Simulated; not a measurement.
# Rh4Y2Si4, revPBE: a self-consistent calculation at fixed positions

Program: an electronic-structure code (development build), plane waves with its own PAW datasets. The cell is a slab in vacuum. It was generated, and needn't be a real material.

## Input

Lengths are in Å, energies in eV and positions fractional. Keys for the starting density, mixing and convergence are left out.

```yaml
crystal:
  lattice:
    - [3.997264, 0.0, 0.0]
    - [0.012916, -4.021735, 0.0]
    - [0.0, 0.0, 25.80190601]
  atoms:
    - { symbol: Rh, position: [0.710242, 0.200478, 0.47643053] }
    - { symbol: Rh, position: [0.175625, 0.731743, 0.66794648] }
    - { symbol: Rh, position: [0.149726, 0.726376, 0.46878177] }
    - { symbol: Rh, position: [0.723264, 0.208792, 0.67056697] }
    - { symbol: "Y", position: [0.212537, 0.176699, 0.3739353] }
    - { symbol: "Y", position: [0.665845, 0.712058, 0.56830063] }
    - { symbol: Si, position: [0.70957, 0.683593, 0.42414766] }
    - { symbol: Si, position: [0.202859, 0.199102, 0.61447954] }
    - { symbol: Si, position: [0.689087, 0.647759, 0.32943303] }
    - { symbol: Si, position: [0.224706, 0.174413, 0.51356388] }
kpoints:
  mp_grid: { grid: [5, 5, 1], shift: [0.0, 0.5, 0.0] }
magnetization:
  spin_polarized: false
scf:
  occupations: { method: cold, width: 0.122 }
  lower_state_search: "off"
hamiltonian:
  pseudopotentials: { kind: paw }
  xc: revpbe
efield:
  axis: 3
  dipole_correction: true
basis:
  ecutwfc: 420
```

## Result

- Free energy: -35896.0360 eV per cell, -3589.6036 eV per atom (its zero depends on the PAW datasets)
- Energy extrapolated to zero smearing: -35896.0364 eV per cell
- Valence electrons: 106
- k-points at the start of the run: 13
- Spin: not polarised

Electrons near each atom are the smooth valence density's integral over a sphere (radii in Å: Rh 1.40, Y 1.40, Si 1.40). The spheres may overlap, only waves up to 11 Å⁻¹ are summed, and the values aren't ionic charges.

| Atom | Electrons |
|---|---|
| Rh 1 | 16.84 |
| Rh 2 | 16.19 |
| Rh 3 | 16.88 |
| Rh 4 | 16.15 |
| Y 5 | 8.85 |
| Y 6 | 8.85 |
| Si 7 | 4.16 |
| Si 8 | 3.69 |
| Si 9 | 3.10 |
| Si 10 | 4.41 |

Long-wave Fourier components of the smooth valence density, as its integral over the cell times exp(-iG·r), in electrons:

| h k l | d, Å | Re | Im |
|---|---|---|---|
| 0 0 1 | 25.802 | -79.4 | 18.2 |
| 0 0 2 | 12.901 | 24.6 | -12.5 |
| 0 0 3 | 8.601 | 10.1 | -14.1 |
| 0 0 4 | 6.450 | -2.84 | 35.8 |
| 0 0 5 | 5.160 | -24.5 | -32.4 |
| 0 0 6 | 4.300 | 35.7 | 10.9 |
| 0 1 0 | 4.022 | 4.89 | 1.23 |
| 1 0 0 | 3.997 | 5.83 | 2.58 |
| 0 1 1 | 3.974 | -6.78 | -1.27 |
| 0 1 -1 | 3.974 | -0.57 | -2.21 |
| 1 0 1 | 3.950 | -8.72 | -1.75 |
| 1 0 -1 | 3.950 | 0.64 | -3.38 |
| 0 1 2 | 3.840 | 6.48 | 3.61 |
| 0 1 -2 | 3.840 | -4.42 | 2.04 |

This state isn't known to be the ground state.
